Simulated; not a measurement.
# Si2Cu2Lu2, HSE06: a self-consistent calculation at fixed positions

Program: an electronic-structure code (development build), plane waves with its own PAW datasets. The cell is strained, with displaced atoms. It was generated, and needn't be a real material.

## Input

Lengths are in Å, energies in eV and positions fractional. Keys for the starting density, mixing and convergence are left out.

```yaml
crystal:
  lattice:
    - [2.123216, 3.660991, 0.025281]
    - [-2.075359, 3.633361, 0.018495]
    - [0.011567, 0.043082, 7.198019]
  atoms:
    - { symbol: Si, position: [0.305707, 0.368765, 0.757923] }
    - { symbol: Si, position: [0.625839, 0.677379, 0.285891] }
    - { symbol: Cu, position: [0.275872, 0.335666, 0.226428], spin: 1.0 }
    - { symbol: Cu, position: [0.691258, 0.658036, 0.739239], spin: 1.0 }
    - { symbol: Lu, position: [0.996716, 0.071414, 0.022579] }
    - { symbol: Lu, position: [0.98596, 0.027373, 0.477881] }
kpoints:
  mp_grid: { grid: [3, 3, 2], shift: [0, 0, 0] }
magnetization:
  spin_polarized: true
scf:
  occupations: { method: fermi_dirac }
hamiltonian:
  pseudopotentials: { kind: paw }
  xc: hse06
basis:
  ecutwfc: 420
```

## Result

The hybrid ran on the mesh above. Its free energy and density were then corrected to a 5×5×3 mesh, by adding the change that a PBE run showed between the two meshes.

- Free energy: -43988.2155 eV per cell, -7331.3692 eV per atom (its zero depends on the PAW datasets)
- Valence electrons: 96
- k-points at the start of the run: 10
- Spin: collinear, with every site's spin moment under 0.01 μB

Electrons near each atom are the smooth valence density's integral over a sphere (radii in Å: Si 1.40, Cu 1.40, Lu 1.40). The spheres may overlap, only waves up to 11 Å⁻¹ are summed, and the values aren't ionic charges.

| Atom | Electrons |
|---|---|
| Si 1 | 3.40 |
| Si 2 | 3.57 |
| Cu 3 | 18.89 |
| Cu 4 | 18.76 |
| Lu 5 | 22.87 |
| Lu 6 | 22.91 |

Long-wave Fourier components of the smooth valence density, as the integral over the cell of the density times exp(-iG·r), in electrons:

| h k l | d, Å | Re | Im |
|---|---|---|---|
| 0 0 1 | 7.198 | 0.86 | -6.18 |
| 1 0 0 | 3.659 | 27.8 | 0.81 |
| 1 1 0 | 3.647 | 13.5 | -12.3 |
| 0 1 0 | 3.618 | 17.0 | -11.5 |
| 0 0 2 | 3.599 | 2.44 | -5.86 |
| 1 0 1 | 3.273 | -26.1 | -12.3 |
| 1 1 1 | 3.269 | 15.5 | -5.61 |
| 1 0 -1 | 3.251 | 26.6 | 2.89 |
| 1 1 -1 | 3.237 | -20.7 | -0.86 |
| 0 1 1 | 3.237 | -26.8 | -13.4 |
| 0 1 -1 | 3.228 | 22.8 | -2.13 |
| 1 0 2 | 2.577 | 34.6 | 3.01 |
| 1 1 2 | 2.577 | 46.5 | -0.61 |
| 0 1 2 | 2.556 | 39.3 | -6.01 |

This state isn't known to be the ground state.
